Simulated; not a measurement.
# Zn4F2O8, PBE: a self-consistent calculation at fixed positions

Program: an electronic-structure code (development build), plane waves with its own PAW datasets. The cell is a known structure type with other elements put in, then strained and with its atoms displaced. It was generated, and needn't be a real material.

## Input

Lengths are in Å, energies in eV and positions fractional. Keys for the starting density, mixing and convergence are left out.

```yaml
crystal:
  lattice:
    - [0.000193, 4.271615, 4.193855]
    - [4.221081, 0.009698, 4.184351]
    - [4.235247, 4.276277, -0.004469]
  atoms:
    - { symbol: Zn, position: [0.497156, 0.50316, 0.503647] }
    - { symbol: Zn, position: [0.998304, 0.49853, 0.499868] }
    - { symbol: Zn, position: [0.498939, 0.500675, 0.00014] }
    - { symbol: Zn, position: [0.50336, 0.006296, 0.494401] }
    - { symbol: F, position: [0.874509, 0.870345, 0.886407] }
    - { symbol: F, position: [0.1215, 0.121448, 0.1382] }
    - { symbol: O, position: [0.247985, 0.24857, 0.259874] }
    - { symbol: O, position: [0.247801, 0.742794, 0.754807] }
    - { symbol: O, position: [0.245488, 0.24552, 0.758258] }
    - { symbol: O, position: [0.75009, 0.24354, 0.75318] }
    - { symbol: O, position: [0.755299, 0.241321, 0.250084] }
    - { symbol: O, position: [0.732216, 0.753275, 0.755328] }
    - { symbol: O, position: [0.247303, 0.753686, 0.251465] }
    - { symbol: O, position: [0.744539, 0.744923, 0.262104] }
kpoints:
  mp_grid: { grid: [4, 4, 4], shift: [0.0, 0.5, 0.0] }
magnetization:
  spin_polarized: false
scf:
  occupations: { method: fermi_dirac }
  lower_state_search: "off"
hamiltonian:
  pseudopotentials: { kind: paw }
  xc: pbe
basis:
  ecutwfc: 420
```

## Result

- Free energy: -19405.8464 eV per cell, -1386.1319 eV per atom (its zero depends on the PAW datasets)
- Energy extrapolated to zero smearing: -19405.6768 eV per cell
- Valence electrons: 110
- k-points at the start of the run: 32
- Spin: not polarised

Electrons near each atom are the smooth valence density's integral over a sphere (radii in Å: Zn 1.40, F 0.96, O 0.95). The spheres may overlap, only waves up to 11 Å⁻¹ are summed, and the values aren't ionic charges.

| Atom | Electrons |
|---|---|
| Zn 1 | 11.48 |
| Zn 2 | 11.48 |
| Zn 3 | 11.50 |
| Zn 4 | 11.56 |
| F 5 | 6.40 |
| F 6 | 6.41 |
| O 7 | 5.44 |
| O 8 | 5.42 |
| O 9 | 5.40 |
| O 10 | 5.41 |
| O 11 | 5.42 |
| O 12 | 5.43 |
| O 13 | 5.42 |
| O 14 | 5.45 |

Long-wave Fourier components of the smooth valence density, as its integral over the cell times exp(-iG·r), in electrons:

| h k l | d, Å | Re | Im |
|---|---|---|---|
| 0 0 1 | 4.892 | -11.6 | -0.77 |
| 1 0 0 | 4.885 | -11.6 | 0.16 |
| 1 1 1 | 4.885 | 11.8 | 0.56 |
| 0 1 0 | 4.870 | -11.0 | -0.01 |
| 1 0 1 | 4.269 | 0.05 | -0.74 |
| 0 1 1 | 4.228 | -0.11 | -0.41 |
| 1 1 0 | 4.191 | 0.08 | -0.21 |
| 1 1 2 | 3.009 | -10.1 | -0.36 |
| 1 -1 0 | 2.999 | 10.2 | 1.23 |
| 2 1 1 | 2.993 | -10.2 | 1.21 |
| 0 1 -1 | 2.989 | 10.2 | 1.71 |
| 1 0 -1 | 2.982 | 10.1 | 0.92 |
| 1 2 1 | 2.972 | -10.1 | -1.77 |
| 2 1 2 | 2.570 | -22.8 | 0.51 |

This state isn't known to be the ground state.
